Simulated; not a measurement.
# LuRu2Si2, PBE: a self-consistent calculation at fixed positions

Program: an electronic-structure code (development build), plane waves with its own PAW datasets. The cell is disordered. It was generated, and needn't be a real material.

## Input

Lengths are in Å, energies in eV and positions fractional. Keys for the starting density, mixing and convergence are left out.

```yaml
crystal:
  lattice:
    - [5.743398, -0.376911, 0.136005]
    - [0.456416, 3.783466, 0.165096]
    - [0.410296, -0.243225, 4.144432]
  atoms:
    - { symbol: Lu, position: [0.408562, 0.228613, 0.190427] }
    - { symbol: Ru, position: [0.155711, 0.647678, 0.729273] }
    - { symbol: Ru, position: [0.84996, 0.559318, 0.260829] }
    - { symbol: Si, position: [0.579128, 0.713983, 0.75565] }
    - { symbol: Si, position: [0.873, 0.162474, 0.72756] }
kpoints:
  mp_grid: { grid: [3, 5, 4], shift: [0.0, 0.5, 0.0] }
magnetization:
  spin_polarized: false
scf:
  occupations: { method: fermi_dirac }
  lower_state_search: "off"
hamiltonian:
  pseudopotentials: { kind: paw }
  xc: pbe
basis:
  ecutwfc: 420
```

## Result

- Free energy: -27762.3086 eV per cell, -5552.4617 eV per atom (its zero depends on the PAW datasets)
- Energy extrapolated to zero smearing: -27762.2345 eV per cell
- Valence electrons: 65
- k-points at the start of the run: 31
- Spin: not polarised

Electrons near each atom are the smooth valence density's integral over a sphere (radii in Å: Lu 1.40, Ru 1.40, Si 1.40). The spheres may overlap, only waves up to 11 Å⁻¹ are summed, and the values aren't ionic charges.

| Atom | Electrons |
|---|---|
| Lu 1 | 22.90 |
| Ru 2 | 15.20 |
| Ru 3 | 15.12 |
| Si 4 | 3.64 |
| Si 5 | 3.53 |

Long-wave Fourier components of the smooth valence density, as its integral over the cell times exp(-iG·r), in electrons:

| h k l | d, Å | Re | Im |
|---|---|---|---|
| 1 0 0 | 5.703 | -3.23 | -8.89 |
| 0 0 1 | 4.139 | 4.71 | -14.6 |
| 0 1 0 | 3.808 | -14.7 | -5.49 |
| 1 0 1 | 3.570 | -0.52 | 10.7 |
| 1 1 0 | 3.253 | -16.0 | 16.2 |
| 1 0 -1 | 3.166 | -13.0 | -16.3 |
| 1 -1 0 | 3.088 | -4.50 | -22.8 |
| 2 0 0 | 2.851 | 0.96 | 15.4 |
| 0 1 -1 | 2.817 | 21.4 | -8.30 |
| 0 1 1 | 2.788 | -17.1 | -5.70 |
| 1 1 1 | 2.640 | -4.25 | 23.6 |
| 1 -1 1 | 2.571 | -18.8 | -16.7 |
| 2 0 1 | 2.499 | 30.6 | -0.60 |
| 1 1 -1 | 2.482 | -3.18 | -15.1 |

This state isn't known to be the ground state.
